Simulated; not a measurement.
# Ba8O8, PBE +U: a self-consistent calculation at fixed positions

Program: an electronic-structure code (development build), plane waves with its own PAW datasets. The cell is a crystal's, with a point defect. It was generated, and needn't be a real material.

## Input

Lengths are in Å, energies in eV and positions fractional. Keys for the starting density, mixing and convergence are left out.

```yaml
crystal:
  lattice:
    - [0.0, 5.52454951, 5.52454951]
    - [5.52454951, 0.0, 5.52454951]
    - [5.52454951, 5.52454951, 0.0]
  atoms:
    - { symbol: Ba, position: [0.0, 0.0, 0.0] }
    - { symbol: Ba, position: [0.006427883, 0.006427883, 0.493572117] }
    - { symbol: Ba, position: [0.006427883, 0.493572117, 0.006427883] }
    - { symbol: Ba, position: [0.006427883, 0.493572117, 0.493572117] }
    - { symbol: Ba, position: [0.493572117, 0.006427883, 0.006427883] }
    - { symbol: Ba, position: [0.493572117, 0.006427883, 0.493572117] }
    - { symbol: Ba, position: [0.493572117, 0.493572117, 0.006427883] }
    - { symbol: Ba, position: [0.5, 0.5, 0.5] }
    - { symbol: O, position: [0.25, 0.25, 0.25] }
    - { symbol: O, position: [0.25, 0.25, 0.75] }
    - { symbol: O, position: [0.25, 0.75, 0.25] }
    - { symbol: O, position: [0.25, 0.75, 0.75] }
    - { symbol: O, position: [0.75, 0.25, 0.25] }
    - { symbol: O, position: [0.75, 0.25, 0.75] }
    - { symbol: O, position: [0.75, 0.75, 0.25] }
    - { symbol: O, position: [0.75, 0.75, 0.75], spin: 1.0 }
kpoints:
  mp_grid: { grid: [3, 3, 3], shift: [0.0, 0.0, 0.0] }
magnetization:
  spin_polarized: true
scf:
  occupations: { method: fermi_dirac }
hamiltonian:
  pseudopotentials: { kind: paw }
  xc: pbe
  hubbard:
    projectors: all-electron-ortho-atomic
    sites: [{ species: O, l: p, u_eff: 6.23 }]
basis:
  ecutwfc: 420
total_charge: 1
```

## Result

- Free energy: -52152.6815 eV per cell, -3259.5426 eV per atom (its zero depends on the PAW datasets)
- Energy extrapolated to zero smearing: -52152.6815 eV per cell
- Valence electrons: 127
- k-points at the start of the run: 14 (the crystal's symmetry wasn't imposed)
- Spin: collinear
- Total spin moment of the cell: about 1.0 μB

Electrons near each atom are the smooth valence density's integral over a sphere (radii in Å: Ba 1.40, O 0.95). The spheres may overlap, only waves up to 11 Å⁻¹ are summed, and the values aren't ionic charges. The spin moments are the program's own, from other spheres that don't overlap.

| Atom | Electrons | Spin moment, μB |
|---|---|---|
| Ba 1 | 7.39 | 0.00 |
| Ba 2 | 7.38 | 0.00 |
| Ba 3 | 7.38 | 0.00 |
| Ba 4 | 7.38 | 0.00 |
| Ba 5 | 7.38 | 0.00 |
| Ba 6 | 7.38 | 0.00 |
| Ba 7 | 7.38 | 0.00 |
| Ba 8 | 7.39 | 0.00 |
| O 9 | 5.70 | 0.02 |
| O 10 | 5.66 | 0.00 |
| O 11 | 5.66 | 0.00 |
| O 12 | 5.66 | 0.00 |
| O 13 | 5.66 | 0.00 |
| O 14 | 5.66 | 0.00 |
| O 15 | 5.66 | 0.00 |
| O 16 | 5.44 | 0.91 |

Long-wave Fourier components of the smooth valence density, as its integral over the cell times exp(-iG·r), in electrons:

| h k l | d, Å | Re | Im |
|---|---|---|---|
| 0 0 1 | 6.379 | 0.00 | -2.04 |
| 0 1 0 | 6.379 | 0.00 | -2.09 |
| 1 0 0 | 6.379 | 0.00 | -2.09 |
| 1 1 1 | 6.379 | 0.00 | 2.09 |
| 0 1 1 | 5.524 | 0.43 | 0.00 |
| 1 0 1 | 5.524 | 0.43 | 0.00 |
| 1 1 0 | 5.524 | 0.43 | 0.00 |
| 0 1 -1 | 3.906 | -0.19 | 0.00 |
| 1 0 -1 | 3.906 | -0.19 | 0.00 |
| 1 1 2 | 3.906 | -0.19 | 0.00 |
| 1 2 1 | 3.906 | -0.32 | 0.00 |
| 1 -1 0 | 3.906 | -0.32 | 0.00 |
| 2 1 1 | 3.906 | -0.32 | 0.00 |
| 0 1 2 | 3.331 | 0.00 | -0.17 |

This state isn't known to be the ground state.
